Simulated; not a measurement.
# SrB2Cr2C, a composed functional: a self-consistent calculation at fixed positions

Program: an electronic-structure code (development build), plane waves with its own PAW datasets. The cell is a known structure type with other elements put in, at an estimated volume. It was generated, and needn't be a real material.

## Input

Lengths are in Å, energies in eV and positions fractional. Keys for the starting density, mixing and convergence are left out.

```yaml
crystal:
  lattice:
    - [3.776256, 0.0, 0.0]
    - [0.0, 3.776256, 0.0]
    - [0.0, 0.0, 4.973859]
  atoms:
    - { symbol: Sr, position: [0.0, 0.0, 0.0] }
    - { symbol: B, position: [0.5, 0.5, 0.224] }
    - { symbol: B, position: [0.5, 0.5, 0.776] }
    - { symbol: Cr, position: [0.0, 0.5, 0.5] }
    - { symbol: Cr, position: [0.5, 0.0, 0.5] }
    - { symbol: C, position: [0.0, 0.0, 0.5] }
kpoints:
  mp_grid: { grid: [5, 5, 4], shift: [0.5, 0.5, 0.0] }
magnetization:
  spin_polarized: false
scf:
  occupations: { method: fermi_dirac }
  lower_state_search: "off"
hamiltonian:
  pseudopotentials: { kind: paw }
  xc: { exchange: r2scan, correlation: pbe }
basis:
  ecutwfc: 500
```

## Result

- Free energy: -10882.4634 eV per cell, -1813.7439 eV per atom (its zero depends on the PAW datasets)
- Energy extrapolated to zero smearing: -10882.3854 eV per cell
- Valence electrons: 48
- k-points at the start of the run: 18
- Spin: not polarised

Electrons near each atom are the smooth valence density's integral over a sphere (radii in Å: Sr 1.40, B 1.15, Cr 1.40, C 1.06). The spheres may overlap, only waves up to 11 Å⁻¹ are summed, and the values aren't ionic charges.

| Atom | Electrons |
|---|---|
| Sr 1 | 8.35 |
| B 2 | 2.62 |
| B 3 | 2.62 |
| Cr 4 | 14.28 |
| Cr 5 | 14.28 |
| C 6 | 4.26 |

Long-wave Fourier components of the smooth valence density, as its integral over the cell times exp(-iG·r), in electrons:

| h k l | d, Å | Re | Im |
|---|---|---|---|
| 0 0 1 | 4.974 | -19.1 | 0.00 |
| 0 1 0 | 3.776 | 5.18 | 0.00 |
| 1 0 0 | 3.776 | 5.18 | 0.00 |
| 0 1 1 | 3.008 | 1.87 | 0.00 |
| 0 1 -1 | 3.008 | 1.87 | 0.00 |
| 1 0 1 | 3.008 | 1.87 | 0.00 |
| 1 0 -1 | 3.008 | 1.87 | 0.00 |
| 1 1 0 | 2.670 | -8.91 | 0.00 |
| 1 -1 0 | 2.670 | -8.91 | 0.00 |
| 0 0 2 | 2.487 | 19.8 | 0.00 |
| 1 1 1 | 2.353 | 17.2 | 0.00 |
| 1 1 -1 | 2.353 | 17.2 | 0.00 |
| 1 -1 1 | 2.353 | 17.2 | 0.00 |
| 1 -1 -1 | 2.353 | 17.2 | 0.00 |

This state isn't known to be the ground state.
